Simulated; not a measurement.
# N2SbLi2, B3LYP: a self-consistent calculation at fixed positions

Program: an electronic-structure code (development build), plane waves with its own PAW datasets. The cell is a known structure type with other elements put in, at an estimated volume. It was generated, and needn't be a real material.

## Input

Lengths are in Å, energies in eV and positions fractional. Keys for the starting density, mixing and convergence are left out.

```yaml
crystal:
  lattice:
    - [0.0, 3.472325, 0.0]
    - [3.472325, 0.0, 0.0]
    - [1.736163, 1.736163, -5.818654]
  atoms:
    - { symbol: "N", position: [0.25, 0.75, 0.5] }
    - { symbol: "N", position: [0.75, 0.25, 0.5] }
    - { symbol: Sb, position: [0.0, 0.0, 0.0] }
    - { symbol: Li, position: [0.344, 0.344, 0.312] }
    - { symbol: Li, position: [0.656, 0.656, 0.688] }
kpoints:
  mp_grid: { grid: [4, 4, 2], shift: [0, 0, 0] }
magnetization:
  spin_polarized: false
scf:
  occupations: { method: fermi_dirac, width: 0.055 }
hamiltonian:
  pseudopotentials: { kind: paw }
  xc: b3lyp
basis:
  ecutwfc: 420
```

## Result

The hybrid ran on the mesh above. Its free energy and density were then corrected to a 5×5×3 mesh, by adding the change that a BLYP run showed between the two meshes.

- Free energy: -7674.8937 eV per cell, -1534.9787 eV per atom (its zero depends on the PAW datasets)
- Valence electrons: 31
- k-points at the start of the run: 14
- Spin: not polarised

Electrons near each atom are the smooth valence density's integral over a sphere (radii in Å: N 1.02, Sb 1.40, Li 1.40). The spheres may overlap, only waves up to 11 Å⁻¹ are summed, and the values aren't ionic charges.

| Atom | Electrons |
|---|---|
| N 1 | 4.37 |
| N 2 | 4.37 |
| Sb 3 | 12.83 |
| Li 4 | 3.42 |
| Li 5 | 3.42 |

Long-wave Fourier components of the smooth valence density, as its integral over the cell times exp(-iG·r), in electrons:

| h k l | d, Å | Re | Im |
|---|---|---|---|
| 0 0 1 | 5.819 | 1.53 | 0.00 |
| 0 1 0 | 3.327 | 7.32 | 0.00 |
| 0 1 1 | 3.327 | 7.31 | 0.00 |
| 1 0 0 | 3.327 | 7.32 | 0.00 |
| 1 0 1 | 3.327 | 7.31 | 0.00 |
| 0 0 2 | 2.909 | 12.5 | 0.00 |
| 0 1 -1 | 2.587 | 11.1 | 0.00 |
| 1 0 -1 | 2.587 | 11.1 | 0.00 |
| 0 1 2 | 2.587 | 11.1 | 0.00 |
| 1 0 2 | 2.587 | 11.1 | 0.00 |
| 1 -1 0 | 2.455 | 5.17 | 0.00 |
| 1 1 1 | 2.455 | 5.17 | 0.00 |
| 1 1 0 | 2.262 | 10.3 | 0.00 |
| 1 -1 1 | 2.262 | 10.3 | 0.00 |

This state isn't known to be the ground state.
